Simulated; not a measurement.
# WPt2, PBE: a self-consistent calculation at fixed positions

Program: an electronic-structure code (development build), plane waves with its own PAW datasets. The cell is a known structure type with other elements put in, then strained and with its atoms displaced. It was generated, and needn't be a real material.

## Input

Lengths are in Å, energies in eV and positions fractional. Keys for the starting density, mixing and convergence are left out.

```yaml
crystal:
  lattice:
    - [0.049267, 0.003774, 3.806406]
    - [2.718576, 0.010244, 0.03612]
    - [1.350021, 4.146506, -1.880993]
  atoms:
    - { symbol: W, position: [0.98395, 0.924748, 0.985694] }
    - { symbol: Pt, position: [0.370208, 0.686284, 0.650444] }
    - { symbol: Pt, position: [0.683173, 0.284632, 0.326077] }
kpoints:
  mp_grid: { grid: [5, 7, 4], shift: [0.0, 0.5, 0.5] }
magnetization:
  spin_polarized: false
scf:
  occupations: { method: fermi_dirac }
  lower_state_search: "off"
hamiltonian:
  pseudopotentials: { kind: paw }
  xc: pbe
basis:
  ecutwfc: 420
```

## Result

- Free energy: -35431.0596 eV per cell, -11810.3532 eV per atom (its zero depends on the PAW datasets)
- Energy extrapolated to zero smearing: -35431.0334 eV per cell
- Valence electrons: 50
- k-points at the start of the run: 70
- Spin: not polarised

Electrons near each atom are the smooth valence density's integral over a sphere (radii in Å: W 1.40, Pt 1.40). The spheres may overlap, only waves up to 11 Å⁻¹ are summed, and the values aren't ionic charges.

| Atom | Electrons |
|---|---|
| W 1 | 12.75 |
| Pt 2 | 17.49 |
| Pt 3 | 17.46 |

Long-wave Fourier components of the smooth valence density, as its integral over the cell times exp(-iG·r), in electrons:

| h k l | d, Å | Re | Im |
|---|---|---|---|
| 0 0 1 | 4.143 | -4.49 | -0.17 |
| 1 0 0 | 3.461 | -4.88 | 3.14 |
| 1 0 -1 | 3.456 | -1.41 | 2.55 |
| 0 1 1 | 2.588 | -6.89 | 1.23 |
| 0 1 0 | 2.577 | -0.29 | 2.21 |
| 1 1 0 | 2.240 | 18.6 | 1.44 |
| 1 0 1 | 2.237 | 19.9 | -0.52 |
| 1 0 -2 | 2.233 | 19.1 | -5.06 |
| 1 -1 -1 | 2.185 | 17.8 | -6.78 |
| 0 0 2 | 2.072 | -1.96 | -0.15 |
| 1 1 1 | 1.976 | -0.41 | 2.33 |
| 1 1 -1 | 1.964 | -5.72 | 3.09 |
| 0 1 2 | 1.944 | 14.4 | 5.01 |
| 1 -1 -2 | 1.937 | -1.54 | 0.10 |

This state isn't known to be the ground state.
